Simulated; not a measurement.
# H4Y2, PBE: a self-consistent calculation at fixed positions

Program: an electronic-structure code (development build), plane waves with its own PAW datasets. The cell is strained, with displaced atoms. It was generated, and needn't be a real material.

## Input

Lengths are in Å, energies in eV and positions fractional. Keys for the starting density, mixing and convergence are left out.

```yaml
crystal:
  lattice:
    - [-2.761861, 5.214376, 2.812805]
    - [2.487563, -0.019566, 2.577639]
    - [2.523728, 2.515988, -0.055732]
  atoms:
    - { symbol: H, position: [0.111621, 0.392716, 0.277805] }
    - { symbol: H, position: [0.624085, 0.903003, 0.247536] }
    - { symbol: H, position: [0.375472, 0.133463, 0.721931] }
    - { symbol: H, position: [0.868671, 0.647409, 0.749818] }
    - { symbol: "Y", position: [0.019803, 0.99556, 0.978394] }
    - { symbol: "Y", position: [0.505701, 0.463852, 0.046803] }
kpoints:
  mp_grid: { grid: [3, 6, 6], shift: [0.5, 0.5, 0.0] }
magnetization:
  spin_polarized: false
scf:
  occupations: { method: fermi_dirac }
  lower_state_search: "off"
hamiltonian:
  pseudopotentials: { kind: paw }
  xc: pbe
basis:
  ecutwfc: 420
```

## Result

- Free energy: -7764.6328 eV per cell, -1294.1055 eV per atom (its zero depends on the PAW datasets)
- Energy extrapolated to zero smearing: -7764.6079 eV per cell
- Valence electrons: 26
- k-points at the start of the run: 54
- Spin: not polarised

Electrons near each atom are the smooth valence density's integral over a sphere (radii in Å: H 0.66, Y 1.40). The spheres may overlap, only waves up to 11 Å⁻¹ are summed, and the values aren't ionic charges.

| Atom | Electrons |
|---|---|
| H 1 | 0.71 |
| H 2 | 0.70 |
| H 3 | 0.70 |
| H 4 | 0.68 |
| Y 5 | 8.93 |
| Y 6 | 8.94 |

Long-wave Fourier components of the smooth valence density, as the integral over the cell of the density times exp(-iG·r), in electrons:

| h k l | d, Å | Re | Im |
|---|---|---|---|
| 1 0 0 | 6.263 | -0.04 | -0.72 |
| 2 0 0 | 3.131 | 10.9 | -1.74 |
| 0 1 0 | 3.122 | 0.23 | -1.06 |
| 1 0 1 | 3.071 | 0.30 | 1.98 |
| 0 1 1 | 3.030 | -0.12 | 1.40 |
| 0 0 1 | 3.002 | 9.90 | -0.81 |
| 1 -1 0 | 2.952 | 9.86 | -2.09 |
| 1 1 1 | 2.919 | 10.3 | -0.33 |
| 1 1 0 | 2.659 | 6.27 | 0.67 |
| 1 -1 -1 | 2.569 | 5.94 | -1.51 |
| 2 0 1 | 2.564 | 5.74 | -2.25 |
| 1 0 -1 | 2.448 | -0.04 | -1.83 |
| 2 1 1 | 2.379 | -0.08 | 0.13 |
| 2 -1 0 | 2.371 | 0.04 | 0.19 |

This state isn't known to be the ground state.
